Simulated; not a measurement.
# Cs2Au2Te2, PBE: a self-consistent calculation at fixed positions

Program: an electronic-structure code (development build), plane waves with its own PAW datasets. The cell matches entry 1510107 of the Crystallography Open Database, at 0.994 times its volume per atom.

## Input

Lengths are in Å, energies in eV and positions fractional. Keys for the starting density, mixing and convergence are left out.

```yaml
crystal:
  lattice:
    - [6.197612, 0.0, 0.0]
    - [0.0, 5.315518, 0.0]
    - [0.0, 0.0, 7.156541]
  atoms:
    - { symbol: Cs, position: [0.25, 0.5, 0.7107] }
    - { symbol: Cs, position: [0.75, 0.5, 0.2893] }
    - { symbol: Au, position: [0.0, 0.0, 0.0] }
    - { symbol: Au, position: [0.5, 0.0, 0.0] }
    - { symbol: Te, position: [0.25, 0.0, 0.2907] }
    - { symbol: Te, position: [0.75, 0.0, 0.7093] }
kpoints:
  mp_grid: { grid: [3, 4, 3], shift: [0.5, 0.0, 0.0] }
magnetization:
  spin_polarized: false
scf:
  occupations: { method: fermi_dirac }
  lower_state_search: "off"
hamiltonian:
  pseudopotentials: { kind: paw }
  xc: pbe
basis:
  ecutwfc: 420
```

## Result

- Free energy: -51604.3889 eV per cell, -8600.7315 eV per atom (its zero depends on the PAW datasets)
- Energy extrapolated to zero smearing: -51604.3889 eV per cell
- Valence electrons: 88
- k-points at the start of the run: 12
- Spin: not polarised

Electrons near each atom are the smooth valence density's integral over a sphere (radii in Å: Cs 1.40, Au 1.40, Te 1.40). The spheres may overlap, only waves up to 11 Å⁻¹ are summed, and the values aren't ionic charges.

| Atom | Electrons |
|---|---|
| Cs 1 | 6.69 |
| Cs 2 | 6.69 |
| Au 3 | 17.89 |
| Au 4 | 17.89 |
| Te 5 | 14.20 |
| Te 6 | 14.20 |

Long-wave Fourier components of the smooth valence density, as its integral over the cell times exp(-iG·r), in electrons:

| h k l | d, Å | Re | Im |
|---|---|---|---|
| 0 0 1 | 7.157 | 23.9 | 0.00 |
| 0 1 0 | 5.316 | 46.7 | 0.00 |
| 1 0 1 | 4.685 | -13.8 | 0.00 |
| 1 0 -1 | 4.685 | 13.8 | 0.00 |
| 0 1 1 | 4.267 | 26.0 | 0.00 |
| 0 1 -1 | 4.267 | 26.0 | 0.00 |
| 0 0 2 | 3.578 | 0.71 | 0.00 |
| 1 1 1 | 3.515 | -28.1 | 0.00 |
| 1 1 -1 | 3.515 | 28.1 | 0.00 |
| 1 -1 1 | 3.515 | -28.1 | 0.00 |
| 1 -1 -1 | 3.515 | 28.1 | 0.00 |
| 1 0 2 | 3.099 | 6.58 | 0.00 |
| 1 0 -2 | 3.099 | -6.58 | 0.00 |
| 2 0 0 | 3.099 | -1.66 | 0.00 |

This state isn't known to be the ground state.
